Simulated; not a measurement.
# MnI2, PBE: a self-consistent calculation at fixed positions

Program: an electronic-structure code (development build), plane waves with its own PAW datasets. The cell matches entry 9009110 of the Crystallography Open Database, at 1.021 times its volume per atom.

## Input

Lengths are in Å, energies in eV and positions fractional. Keys for the starting density, mixing and convergence are left out.

```yaml
crystal:
  lattice:
    - [4.188432, 0.0, 0.0]
    - [-2.094216, 3.627293, 0.0]
    - [0.0, 0.0, 6.866612]
  atoms:
    - { symbol: Mn, position: [0.0, 0.0, 0.0] }
    - { symbol: I, position: [0.33333, 0.66667, 0.25] }
    - { symbol: I, position: [0.66667, 0.33333, 0.75] }
kpoints:
  mp_grid: { grid: [5, 5, 3], shift: [0.0, 0.0, 0.5] }
magnetization:
  spin_polarized: false
scf:
  occupations: { method: fermi_dirac }
  lower_state_search: "off"
hamiltonian:
  pseudopotentials: { kind: paw }
  xc: pbe
basis:
  ecutwfc: 420
```

## Result

- Free energy: -18923.2690 eV per cell, -6307.7563 eV per atom (its zero depends on the PAW datasets)
- Energy extrapolated to zero smearing: -18923.1418 eV per cell
- Valence electrons: 49
- k-points at the start of the run: 12
- Spin: not polarised

Electrons near each atom are the smooth valence density's integral over a sphere (radii in Å: Mn 1.40, I 1.40). The spheres may overlap, only waves up to 11 Å⁻¹ are summed, and the values aren't ionic charges.

| Atom | Electrons |
|---|---|
| Mn 1 | 13.88 |
| I 2 | 15.01 |
| I 3 | 15.01 |

Long-wave Fourier components of the smooth valence density, as its integral over the cell times exp(-iG·r), in electrons:

| h k l | d, Å | Re | Im |
|---|---|---|---|
| 0 0 1 | 6.867 | 13.8 | 0.00 |
| 0 1 0 | 3.627 | -0.21 | 0.00 |
| 1 0 0 | 3.627 | -0.21 | 0.00 |
| 1 -1 0 | 3.627 | -0.21 | 0.00 |
| 0 0 2 | 3.433 | -11.3 | 0.00 |
| 0 1 1 | 3.207 | 29.2 | 0.00 |
| 0 1 -1 | 3.207 | -7.73 | 0.00 |
| 1 0 1 | 3.207 | -7.73 | 0.00 |
| 1 0 -1 | 3.207 | 29.2 | 0.00 |
| 1 -1 1 | 3.207 | 29.2 | 0.00 |
| 1 -1 -1 | 3.207 | -7.73 | 0.00 |
| 0 1 2 | 2.494 | 17.5 | 0.00 |
| 0 1 -2 | 2.494 | 17.6 | 0.00 |
| 1 0 2 | 2.494 | 17.6 | 0.00 |

This state isn't known to be the ground state.
